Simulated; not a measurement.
# Ge4Ca2Be4, PBE: a self-consistent calculation at fixed positions

Program: an electronic-structure code (development build), plane waves with its own PAW datasets. The cell is strained, with displaced atoms. It was generated, and needn't be a real material.

## Input

Lengths are in Å, energies in eV and positions fractional. Keys for the starting density, mixing and convergence are left out.

```yaml
crystal:
  lattice:
    - [3.960546, -0.010204, 0.018357]
    - [-0.010204, 3.982895, 0.031583]
    - [0.0453, 0.077935, 9.71322]
  atoms:
    - { symbol: Ge, position: [0.233392, 0.280054, 0.375896] }
    - { symbol: Ge, position: [0.750449, 0.715097, 0.6292] }
    - { symbol: Ca, position: [0.240553, 0.242066, 0.739905] }
    - { symbol: Ca, position: [0.707167, 0.717881, 0.256016] }
    - { symbol: Be, position: [0.239258, 0.230142, 0.113602] }
    - { symbol: Be, position: [0.734161, 0.822387, 0.902355] }
    - { symbol: Ge, position: [0.680866, 0.186935, 0.014857] }
    - { symbol: Ge, position: [0.24719, 0.752514, 0.002179] }
    - { symbol: Be, position: [0.710773, 0.228312, 0.507603] }
    - { symbol: Be, position: [0.20785, 0.736744, 0.486274] }
kpoints:
  mp_grid: { grid: [5, 5, 2], shift: [0.0, 0.5, 0.0] }
magnetization:
  spin_polarized: false
scf:
  occupations: { method: fermi_dirac, width: 0.03 }
  lower_state_search: "off"
hamiltonian:
  pseudopotentials: { kind: paw }
  xc: pbe
basis:
  ecutwfc: 420
```

## Result

- Free energy: -21184.4359 eV per cell, -2118.4436 eV per atom (its zero depends on the PAW datasets)
- Energy extrapolated to zero smearing: -21184.4306 eV per cell
- Valence electrons: 84
- k-points at the start of the run: 26
- Spin: not polarised

Electrons near each atom are the smooth valence density's integral over a sphere (radii in Å: Ge 1.40, Ca 1.40, Be 1.31). The spheres may overlap, only waves up to 11 Å⁻¹ are summed, and the values aren't ionic charges.

| Atom | Electrons |
|---|---|
| Ge 1 | 13.26 |
| Ge 2 | 13.17 |
| Ca 3 | 8.52 |
| Ca 4 | 8.60 |
| Be 5 | 2.39 |
| Be 6 | 2.58 |
| Ge 7 | 13.53 |
| Ge 8 | 13.35 |
| Be 9 | 1.99 |
| Be 10 | 2.07 |

Long-wave Fourier components of the smooth valence density, as its integral over the cell times exp(-iG·r), in electrons:

| h k l | d, Å | Re | Im |
|---|---|---|---|
| 0 0 1 | 9.712 | 6.27 | -1.36 |
| 0 0 2 | 4.856 | 10.9 | -2.88 |
| 0 1 0 | 3.982 | -0.44 | 0.57 |
| 1 0 0 | 3.960 | -4.76 | -1.19 |
| 0 1 1 | 3.706 | 3.94 | 2.51 |
| 1 0 1 | 3.679 | -8.28 | 1.08 |
| 0 1 -1 | 3.664 | 11.8 | 0.15 |
| 1 0 -1 | 3.655 | -2.05 | -2.24 |
| 0 0 3 | 3.237 | 34.5 | -3.81 |
| 0 1 2 | 3.104 | 20.5 | 0.15 |
| 1 0 2 | 3.083 | 16.1 | 0.17 |
| 0 1 -2 | 3.055 | -10.3 | 0.81 |
| 1 0 -2 | 3.055 | -21.4 | -2.93 |
| 1 -1 0 | 2.816 | 9.81 | 0.48 |

This state isn't known to be the ground state.
